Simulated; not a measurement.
# Cs3F6Tb, PBE: a self-consistent calculation at fixed positions

Program: an electronic-structure code (development build), plane waves with its own PAW datasets. The cell matches entry 1535589 of the Crystallography Open Database, at 1.009 times its volume per atom.

## Input

Lengths are in Å, energies in eV and positions fractional. Keys for the starting density, mixing and convergence are left out.

```yaml
crystal:
  lattice:
    - [0.0, 4.913966, 4.913966]
    - [4.913966, 0.0, 4.913966]
    - [4.913966, 4.913966, 0.0]
  atoms:
    - { symbol: Cs, position: [0.25, 0.25, 0.25] }
    - { symbol: Cs, position: [0.75, 0.75, 0.75] }
    - { symbol: Cs, position: [0.5, 0.5, 0.5] }
    - { symbol: F, position: [0.8, 0.2, 0.2] }
    - { symbol: F, position: [0.2, 0.8, 0.2] }
    - { symbol: F, position: [0.2, 0.8, 0.8] }
    - { symbol: F, position: [0.8, 0.2, 0.8] }
    - { symbol: F, position: [0.2, 0.2, 0.8] }
    - { symbol: F, position: [0.8, 0.8, 0.2] }
    - { symbol: Tb, position: [0.0, 0.0, 0.0] }
kpoints:
  mp_grid: { grid: [3, 3, 3], shift: [0.0, 0.0, 0.0] }
magnetization:
  spin_polarized: false
scf:
  occupations: { method: fermi_dirac }
  lower_state_search: "off"
hamiltonian:
  pseudopotentials: { kind: paw }
  xc: pbe
basis:
  ecutwfc: 420
```

## Result

- Free energy: -31812.7269 eV per cell, -3181.2727 eV per atom (its zero depends on the PAW datasets)
- Energy extrapolated to zero smearing: -31812.3466 eV per cell
- Valence electrons: 88
- k-points at the start of the run: 4
- Spin: not polarised

Electrons near each atom are the smooth valence density's integral over a sphere (radii in Å: Cs 1.40, F 0.96, Tb 1.40). The spheres may overlap, only waves up to 11 Å⁻¹ are summed, and the values aren't ionic charges.

| Atom | Electrons |
|---|---|
| Cs 1 | 6.68 |
| Cs 2 | 6.68 |
| Cs 3 | 6.71 |
| F 4 | 6.77 |
| F 5 | 6.77 |
| F 6 | 6.77 |
| F 7 | 6.77 |
| F 8 | 6.77 |
| F 9 | 6.77 |
| Tb 10 | 18.19 |

Long-wave Fourier components of the smooth valence density, as its integral over the cell times exp(-iG·r), in electrons:

| h k l | d, Å | Re | Im |
|---|---|---|---|
| 0 0 1 | 5.674 | 22.1 | 0.00 |
| 0 1 0 | 5.674 | 22.1 | 0.00 |
| 1 0 0 | 5.674 | 22.1 | 0.00 |
| 1 1 1 | 5.674 | 22.1 | 0.00 |
| 0 1 1 | 4.914 | 25.3 | 0.00 |
| 1 0 1 | 4.914 | 25.3 | 0.00 |
| 1 1 0 | 4.914 | 25.3 | 0.00 |
| 0 1 -1 | 3.475 | 17.2 | 0.00 |
| 1 0 -1 | 3.475 | 17.2 | 0.00 |
| 1 1 2 | 3.475 | 17.2 | 0.00 |
| 1 2 1 | 3.475 | 17.2 | 0.00 |
| 1 -1 0 | 3.475 | 17.2 | 0.00 |
| 2 1 1 | 3.475 | 17.2 | 0.00 |
| 0 1 2 | 2.963 | 6.52 | 0.00 |

This state isn't known to be the ground state.
